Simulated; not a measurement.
# O6LiCa2Re, LDA +U: a self-consistent calculation at fixed positions

Program: an electronic-structure code (development build), plane waves with its own PAW datasets. The cell is a known structure type with other elements put in, at an estimated volume. It was generated, and needn't be a real material.

## Input

Lengths are in Å, energies in eV and positions fractional. Keys for the starting density, mixing and convergence are left out.

```yaml
crystal:
  lattice:
    - [0.0, 3.912018, 3.912018]
    - [3.912018, 0.0, 3.912018]
    - [3.912018, 3.912018, 0.0]
  atoms:
    - { symbol: O, position: [0.75, 0.25, 0.25] }
    - { symbol: O, position: [0.25, 0.75, 0.25] }
    - { symbol: O, position: [0.25, 0.75, 0.75] }
    - { symbol: O, position: [0.75, 0.25, 0.75] }
    - { symbol: O, position: [0.25, 0.25, 0.75] }
    - { symbol: O, position: [0.75, 0.75, 0.25] }
    - { symbol: Li, position: [0.5, 0.5, 0.5] }
    - { symbol: Ca, position: [0.25, 0.25, 0.25] }
    - { symbol: Ca, position: [0.75, 0.75, 0.75] }
    - { symbol: Re, position: [0.0, 0.0, 0.0] }
kpoints:
  mp_grid: { grid: [4, 4, 4], shift: [0.0, 0.0, 0.0] }
magnetization:
  spin_polarized: false
scf:
  occupations: { method: fermi_dirac }
hamiltonian:
  pseudopotentials: { kind: paw }
  xc: lda
  hubbard:
    projectors: all-electron-ortho-atomic
    sites: [{ species: Re, l: d, u_eff: 1.0 }]
    double_counting: amf
basis:
  ecutwfc: 420
```

## Result

- Free energy: -17693.3564 eV per cell, -1769.3356 eV per atom (its zero depends on the PAW datasets)
- Energy extrapolated to zero smearing: -17693.3556 eV per cell
- Valence electrons: 74
- k-points at the start of the run: 8
- Spin: not polarised

Electrons near each atom are the smooth valence density's integral over a sphere (radii in Å: O 0.95, Li 1.40, Ca 1.40, Re 1.40). The spheres may overlap, only waves up to 11 Å⁻¹ are summed, and the values aren't ionic charges.

| Atom | Electrons |
|---|---|
| O 1 | 5.62 |
| O 2 | 5.62 |
| O 3 | 5.62 |
| O 4 | 5.62 |
| O 5 | 5.62 |
| O 6 | 5.62 |
| Li 7 | 4.27 |
| Ca 8 | 8.31 |
| Ca 9 | 8.31 |
| Re 10 | 14.36 |

Eigenvalues of the Hubbard occupation matrices (for one spin):

- Re 10 5d: 0.47 0.47 0.48 0.48 0.48

Long-wave Fourier components of the smooth valence density, as its integral over the cell times exp(-iG·r), in electrons:

| h k l | d, Å | Re | Im |
|---|---|---|---|
| 0 0 1 | 4.517 | 8.53 | 0.00 |
| 0 1 0 | 4.517 | 8.53 | 0.00 |
| 1 0 0 | 4.517 | 8.53 | 0.00 |
| 1 1 1 | 4.517 | 8.53 | 0.00 |
| 0 1 1 | 3.912 | 8.93 | 0.00 |
| 1 0 1 | 3.912 | 8.93 | 0.00 |
| 1 1 0 | 3.912 | 8.93 | 0.00 |
| 0 1 -1 | 2.766 | 11.0 | 0.00 |
| 1 0 -1 | 2.766 | 11.0 | 0.00 |
| 1 1 2 | 2.766 | 11.0 | 0.00 |
| 1 2 1 | 2.766 | 11.0 | 0.00 |
| 1 -1 0 | 2.766 | 11.0 | 0.00 |
| 2 1 1 | 2.766 | 11.0 | 0.00 |
| 0 1 2 | 2.359 | 4.24 | 0.00 |

This state isn't known to be the ground state.
